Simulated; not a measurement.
# Se2Eu2Ce2, PBE: a self-consistent calculation at fixed positions

Program: an electronic-structure code (development build), plane waves with its own PAW datasets. The cell is a known structure type with other elements put in, at an estimated volume. It was generated, and needn't be a real material.

## Input

Lengths are in Å, energies in eV and positions fractional. Keys for the starting density, mixing and convergence are left out.

```yaml
crystal:
  lattice:
    - [4.553675, 0.0, 0.0]
    - [0.0, 4.553675, 0.0]
    - [0.0, 0.0, 7.925381]
  atoms:
    - { symbol: Se, position: [0.75, 0.25, 0.0] }
    - { symbol: Se, position: [0.25, 0.75, 0.0] }
    - { symbol: Eu, position: [0.25, 0.25, 0.648] }
    - { symbol: Eu, position: [0.75, 0.75, 0.352] }
    - { symbol: Ce, position: [0.25, 0.25, 0.2316] }
    - { symbol: Ce, position: [0.75, 0.75, 0.7684] }
kpoints:
  mp_grid: { grid: [4, 4, 3], shift: [0.5, 0.5, 0.0] }
magnetization:
  spin_polarized: false
scf:
  occupations: { method: fermi_dirac }
  lower_state_search: "off"
hamiltonian:
  pseudopotentials: { kind: paw }
  xc: pbe
basis:
  ecutwfc: 420
```

## Result

- Free energy: -41612.3136 eV per cell, -6935.3856 eV per atom (its zero depends on the PAW datasets)
- Energy extrapolated to zero smearing: -41611.3540 eV per cell
- Valence electrons: 90
- k-points at the start of the run: 6
- Spin: not polarised

Electrons near each atom are the smooth valence density's integral over a sphere (radii in Å: Se 1.40, Eu 1.40, Ce 1.40). The spheres may overlap, only waves up to 11 Å⁻¹ are summed, and the values aren't ionic charges.

| Atom | Electrons |
|---|---|
| Se 1 | 15.15 |
| Se 2 | 15.15 |
| Eu 3 | 14.81 |
| Eu 4 | 14.81 |
| Ce 5 | 9.50 |
| Ce 6 | 9.50 |

Long-wave Fourier components of the smooth valence density, as its integral over the cell times exp(-iG·r), in electrons:

| h k l | d, Å | Re | Im |
|---|---|---|---|
| 0 0 1 | 7.925 | 14.0 | 0.00 |
| 0 0 2 | 3.963 | 5.80 | 0.00 |
| 0 1 1 | 3.948 | 5.64 | 0.00 |
| 0 1 -1 | 3.948 | -5.64 | 0.00 |
| 1 0 1 | 3.948 | 5.64 | 0.00 |
| 1 0 -1 | 3.948 | -5.64 | 0.00 |
| 1 1 0 | 3.220 | -7.64 | 0.00 |
| 1 -1 0 | 3.220 | 7.64 | 0.00 |
| 0 1 2 | 2.989 | -20.6 | 0.00 |
| 0 1 -2 | 2.989 | 20.6 | 0.00 |
| 1 0 2 | 2.989 | -20.6 | 0.00 |
| 1 0 -2 | 2.989 | 20.6 | 0.00 |
| 1 1 1 | 2.983 | 32.0 | 0.00 |
| 1 1 -1 | 2.983 | 32.0 | 0.00 |

This state isn't known to be the ground state.
